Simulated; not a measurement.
# Li3Br2OSr, r2SCAN: a self-consistent calculation at fixed positions

Program: an electronic-structure code (development build), plane waves with its own PAW datasets. The cell is a stack of two films. It was generated, and needn't be a real material.

## Input

Lengths are in Å, energies in eV and positions fractional. Keys for the starting density, mixing and convergence are left out.

```yaml
crystal:
  lattice:
    - [4.134454, -0.011014, -0.00828]
    - [-0.011014, 4.123778, -0.01138]
    - [-0.017324, -0.023807, 8.617971]
  atoms:
    - { symbol: Li, position: [0.420739, 0.219812, 0.135561] }
    - { symbol: Li, position: [0.402311, 0.714507, 0.357596] }
    - { symbol: Li, position: [0.89761, 0.743551, 0.124852] }
    - { symbol: Br, position: [0.953571, 0.230378, 0.365545] }
    - { symbol: O, position: [0.447315, 0.712256, 0.130061] }
    - { symbol: Sr, position: [0.341426, 0.70704, 0.875479] }
    - { symbol: Br, position: [0.826542, 0.18383, 0.633307] }
kpoints:
  mp_grid: { grid: [4, 5, 2], shift: [0.0, 0.0, 0.5] }
magnetization:
  spin_polarized: false
scf:
  occupations: { method: fermi_dirac, width: 0.1173 }
  lower_state_search: "off"
hamiltonian:
  pseudopotentials: { kind: paw }
  xc: r2scan
basis:
  ecutwfc: 500
```

## Result

- Free energy: -10330.6924 eV per cell, -1475.8132 eV per atom (its zero depends on the PAW datasets)
- Energy extrapolated to zero smearing: -10330.6590 eV per cell
- Valence electrons: 39
- k-points at the start of the run: 20
- Spin: not polarised

Electrons near each atom are the smooth valence density's integral over a sphere (radii in Å: Li 1.40, Br 1.40, O 0.95, Sr 1.40). The spheres may overlap, only waves up to 11 Å⁻¹ are summed, and the values aren't ionic charges.

| Atom | Electrons |
|---|---|
| Li 1 | 2.93 |
| Li 2 | 2.69 |
| Li 3 | 3.07 |
| Br 4 | 6.29 |
| O 5 | 5.71 |
| Sr 6 | 8.11 |
| Br 7 | 6.23 |

Long-wave Fourier components of the smooth valence density, as its integral over the cell times exp(-iG·r), in electrons:

| h k l | d, Å | Re | Im |
|---|---|---|---|
| 0 0 1 | 8.618 | 3.99 | -4.21 |
| 0 0 2 | 4.309 | -2.25 | -1.36 |
| 1 0 0 | 4.134 | -3.98 | -2.64 |
| 0 1 0 | 4.124 | -0.68 | 4.69 |
| 1 0 -1 | 3.733 | -7.85 | -8.11 |
| 0 1 -1 | 3.728 | -3.89 | 10.5 |
| 1 0 1 | 3.722 | -8.83 | -5.37 |
| 0 1 1 | 3.712 | -1.78 | 12.1 |
| 1 0 -2 | 2.989 | -5.03 | -1.96 |
| 0 1 -2 | 2.987 | 1.32 | 1.84 |
| 1 0 2 | 2.977 | 5.64 | 2.03 |
| 0 1 2 | 2.971 | -1.44 | -1.36 |
| 1 -1 0 | 2.928 | -4.69 | 11.2 |
| 1 1 0 | 2.912 | 9.55 | -6.26 |

This state isn't known to be the ground state.
